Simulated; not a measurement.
# YO, a composed functional: a self-consistent calculation at fixed positions

Program: an electronic-structure code (development build), plane waves with its own PAW datasets. The system is an isolated atom, molecule or cluster in a periodic box.

## Input

Lengths are in Å, energies in eV and positions fractional. Keys for the starting density, mixing and convergence are left out.

```yaml
crystal:
  lattice:
    - [11.141959, 0.0, 0.0]
    - [0.0, 11.508047, 0.0]
    - [0.0, 0.0, 11.549259]
  atoms:
    - { symbol: "Y", position: [0.517617, 0.364392, 0.810914] }
    - { symbol: O, position: [0.345433, 0.242156, 0.718518] }
kpoints:
  mp_grid: { grid: [1, 1, 1], shift: [0.0, 0.0, 0.0] }
magnetization:
  spin_polarized: false
scf:
  occupations: { method: fermi_dirac }
  lower_state_search: "off"
hamiltonian:
  pseudopotentials: { kind: paw }
  xc: { exchange: r2scan, correlation: pbe }
basis:
  ecutwfc: 500
```

## Result

- Free energy: -4420.7732 eV per cell, -2210.3866 eV per atom (its zero depends on the PAW datasets)
- Energy extrapolated to zero smearing: -4420.6781 eV per cell
- Valence electrons: 17
- k-points at the start of the run: 1
- Spin: not polarised

Electrons near each atom are the smooth valence density's integral over a sphere (radii in Å: Y 1.40, O 0.95). The spheres may overlap, only waves up to 11 Å⁻¹ are summed, and the values aren't ionic charges.

| Atom | Electrons |
|---|---|
| Y 1 | 8.53 |
| O 2 | 5.32 |

Long-wave Fourier components of the smooth valence density, as its integral over the cell times exp(-iG·r), in electrons:

| h k l | d, Å | Re | Im |
|---|---|---|---|
| 0 0 1 | 11.549 | 2.37 | 15.3 |
| 0 1 0 | 11.508 | -6.07 | -13.7 |
| 1 0 0 | 11.142 | -13.2 | -4.25 |
| 0 1 1 | 8.152 | 10.2 | -6.59 |
| 0 1 -1 | 8.152 | -14.8 | 3.95 |
| 1 0 1 | 8.019 | 1.49 | -10.4 |
| 1 0 -1 | 8.019 | -6.83 | 13.3 |
| 1 1 0 | 8.005 | 1.30 | 9.34 |
| 1 -1 0 | 8.005 | 10.2 | -11.3 |
| 1 1 1 | 6.579 | -5.06 | 2.16 |
| 1 1 -1 | 6.579 | 11.9 | 0.75 |
| 1 -1 1 | 6.579 | 11.1 | 7.40 |
| 1 -1 -1 | 6.579 | -9.28 | -11.3 |
| 0 0 2 | 5.775 | -11.4 | 3.41 |

This state isn't known to be the ground state.
